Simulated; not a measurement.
# YbPt3, PBE +U: a self-consistent calculation at fixed positions

Program: an electronic-structure code (development build), plane waves with its own PAW datasets. The cell is a known structure type with other elements put in, then strained and with its atoms displaced. It was generated, and needn't be a real material.

## Input

Lengths are in Å, energies in eV and positions fractional. Keys for the starting density, mixing and convergence are left out.

```yaml
crystal:
  lattice:
    - [4.116565, -0.011721, 0.012443]
    - [-0.011721, 4.157795, -0.032716]
    - [0.012443, -0.032716, 4.119705]
  atoms:
    - { symbol: Yb, position: [0.004026, 0.980419, 0.996212] }
    - { symbol: Pt, position: [0.002502, 0.516896, 0.520586] }
    - { symbol: Pt, position: [0.527386, 0.997483, 0.493855] }
    - { symbol: Pt, position: [0.53219, 0.537763, 0.975071] }
kpoints:
  mp_grid: { grid: [5, 4, 5], shift: [0.5, 0.5, 0.0] }
magnetization:
  spin_polarized: true
scf:
  occupations: { method: fermi_dirac }
hamiltonian:
  pseudopotentials: { kind: paw }
  xc: pbe
  hubbard:
    projectors: all-electron-ortho-atomic
    sites: [{ species: Yb, l: f, u_eff: 3.63 }]
basis:
  ecutwfc: 420
```

## Result

- Free energy: -51366.1360 eV per cell, -12841.5340 eV per atom (its zero depends on the PAW datasets)
- Energy extrapolated to zero smearing: -51366.0523 eV per cell
- Valence electrons: 78
- k-points at the start of the run: 50
- Spin: collinear
- Total spin moment of the cell: about -0.7 μB

Electrons near each atom are the smooth valence density's integral over a sphere (radii in Å: Yb 1.40, Pt 1.40). The spheres may overlap, only waves up to 11 Å⁻¹ are summed, and the values aren't ionic charges. The spin moments are the program's own, from other spheres that don't overlap.

| Atom | Electrons | Spin moment, μB |
|---|---|---|
| Yb 1 | 22.27 | -0.64 |
| Pt 2 | 16.98 | -0.03 |
| Pt 3 | 16.96 | -0.01 |
| Pt 4 | 17.00 | -0.03 |

Eigenvalues of the Hubbard occupation matrices (spin up; spin down):

- Yb 1 4f: 0.37 1.00 1.00 1.00 1.00 1.00 1.00; 1.00 1.00 1.00 1.00 1.00 1.00 1.00

Long-wave Fourier components of the smooth valence density, as the integral over the cell of the density times exp(-iG·r), in electrons:

| h k l | d, Å | Re | Im |
|---|---|---|---|
| 0 1 0 | 4.157 | 5.85 | 7.27 |
| 0 0 1 | 4.119 | 5.46 | 3.82 |
| 1 0 0 | 4.117 | 5.99 | 4.39 |
| 0 1 -1 | 2.950 | 6.26 | 6.22 |
| 1 -1 0 | 2.933 | 5.57 | -0.99 |
| 1 0 1 | 2.921 | 5.56 | 0.61 |
| 1 1 0 | 2.917 | 4.64 | 0.03 |
| 0 1 1 | 2.903 | 5.10 | 0.19 |
| 1 0 -1 | 2.903 | 6.00 | -0.49 |
| 1 -1 1 | 2.407 | 39.0 | -1.72 |
| 1 1 -1 | 2.388 | 37.4 | -5.24 |
| 1 1 1 | 2.373 | 37.9 | -3.69 |
| 1 -1 -1 | 2.372 | 38.0 | -3.42 |
| 0 2 0 | 2.079 | 31.4 | -1.33 |

This state isn't known to be the ground state.
